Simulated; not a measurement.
# Si2CdSe4, BLYP: a self-consistent calculation at fixed positions

Program: an electronic-structure code (development build), plane waves with its own PAW datasets. The cell is a known structure type with other elements put in, at an estimated volume, with no exact symmetry. It was generated, and needn't be a real material.

## Input

Lengths are in Å, energies in eV and positions fractional. Keys for the starting density, mixing and convergence are left out.

```yaml
crystal:
  lattice:
    - [-0.05783877, 5.59195209, 0.01131299]
    - [5.72061448, -0.05783877, -0.04084711]
    - [2.8682866, 2.75683758, -5.14459601]
  atoms:
    - { symbol: Si, position: [0.490788, 0.492153, 0.007634] }
    - { symbol: Si, position: [0.764129, 0.26144, 0.502635] }
    - { symbol: Cd, position: [0.985148, 0.972762, 0.016116] }
    - { symbol: Se, position: [0.363897, 0.380276, 0.727898] }
    - { symbol: Se, position: [0.567317, 0.13209, 0.267501] }
    - { symbol: Se, position: [0.859808, 0.848656, 0.756684] }
    - { symbol: Se, position: [0.130543, 0.586095, 0.277343] }
kpoints:
  mp_grid: { grid: [4, 4, 4], shift: [0.5, 0.0, 0.0] }
magnetization:
  spin_polarized: false
scf:
  occupations: { method: fermi_dirac }
  lower_state_search: "off"
hamiltonian:
  pseudopotentials: { kind: paw }
  xc: blyp
basis:
  ecutwfc: 420
```

## Result

- Free energy: -31468.7788 eV per cell, -4495.5398 eV per atom (its zero depends on the PAW datasets)
- Energy extrapolated to zero smearing: -31468.6977 eV per cell
- Valence electrons: 92
- k-points at the start of the run: 32
- Spin: not polarised

Electrons near each atom are the smooth valence density's integral over a sphere (radii in Å: Si 1.40, Cd 1.40, Se 1.40). The spheres may overlap, only waves up to 11 Å⁻¹ are summed, and the values aren't ionic charges.

| Atom | Electrons |
|---|---|
| Si 1 | 3.66 |
| Si 2 | 3.52 |
| Cd 3 | 18.99 |
| Se 4 | 15.14 |
| Se 5 | 15.18 |
| Se 6 | 15.27 |
| Se 7 | 15.35 |

Long-wave Fourier components of the smooth valence density, as its integral over the cell times exp(-iG·r), in electrons:

| h k l | d, Å | Re | Im |
|---|---|---|---|
| 0 0 1 | 5.129 | 11.8 | -1.63 |
| 0 1 1 | 5.026 | 12.5 | 5.65 |
| 0 1 0 | 4.965 | 9.58 | -0.93 |
| 1 0 0 | 4.917 | 11.2 | -0.37 |
| 1 0 1 | 4.902 | 11.1 | 3.50 |
| 1 -1 0 | 4.040 | 17.0 | -2.33 |
| 1 1 1 | 3.958 | 15.5 | 1.09 |
| 1 -1 -1 | 3.193 | 20.1 | -43.5 |
| 1 -1 1 | 3.154 | 16.2 | 40.5 |
| 1 1 2 | 3.144 | 21.3 | -43.4 |
| 1 1 0 | 3.123 | 6.50 | 47.2 |
| 0 1 2 | 2.954 | 12.3 | 0.74 |
| 1 0 -1 | 2.922 | 16.6 | 1.57 |
| 0 1 -1 | 2.917 | 17.9 | 5.29 |

This state isn't known to be the ground state.
